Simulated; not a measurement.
# DyAu, r2SCAN: a self-consistent calculation at fixed positions

Program: an electronic-structure code (development build), plane waves with its own PAW datasets. The cell matches entry 1510119 of the Crystallography Open Database, at 0.992 times its volume per atom.

## Input

Lengths are in Å, energies in eV and positions fractional. Keys for the starting density, mixing and convergence are left out.

```yaml
crystal:
  lattice:
    - [3.54602, 0.0, 0.0]
    - [0.0, 3.54602, 0.0]
    - [0.0, 0.0, 3.54602]
  atoms:
    - { symbol: Dy, position: [0.5, 0.5, 0.5] }
    - { symbol: Au, position: [0.0, 0.0, 0.0] }
kpoints:
  mp_grid: { grid: [5, 5, 5], shift: [0.0, 0.0, 0.0] }
magnetization:
  spin_polarized: false
scf:
  occupations: { method: fermi_dirac }
  lower_state_search: "off"
hamiltonian:
  pseudopotentials: { kind: paw }
  xc: r2scan
basis:
  ecutwfc: 500
```

## Result

- Free energy: -23778.6064 eV per cell, -11889.3032 eV per atom (its zero depends on the PAW datasets)
- Energy extrapolated to zero smearing: -23778.4606 eV per cell
- Valence electrons: 39
- k-points at the start of the run: 10
- Spin: not polarised

Electrons near each atom are the smooth valence density's integral over a sphere (radii in Å: Dy 1.40, Au 1.40). The spheres may overlap, only waves up to 11 Å⁻¹ are summed, and the values aren't ionic charges.

| Atom | Electrons |
|---|---|
| Dy 1 | 17.89 |
| Au 2 | 17.98 |

Long-wave Fourier components of the smooth valence density, as its integral over the cell times exp(-iG·r), in electrons:

| h k l | d, Å | Re | Im |
|---|---|---|---|
| 0 0 1 | 3.546 | -0.65 | 0.00 |
| 0 1 0 | 3.546 | -0.65 | 0.00 |
| 1 0 0 | 3.546 | -0.65 | 0.00 |
| 0 1 1 | 2.507 | 20.7 | 0.00 |
| 0 1 -1 | 2.507 | 20.7 | 0.00 |
| 1 0 1 | 2.507 | 20.7 | 0.00 |
| 1 0 -1 | 2.507 | 20.7 | 0.00 |
| 1 1 0 | 2.507 | 20.7 | 0.00 |
| 1 -1 0 | 2.507 | 20.7 | 0.00 |
| 1 1 1 | 2.047 | -1.73 | 0.00 |
| 1 1 -1 | 2.047 | -1.73 | 0.00 |
| 1 -1 1 | 2.047 | -1.73 | 0.00 |
| 1 -1 -1 | 2.047 | -1.73 | 0.00 |
| 0 0 2 | 1.773 | 12.9 | 0.00 |

A later search on this cell and these settings reached a state 122 meV per atom lower, so the state above isn't the ground state.
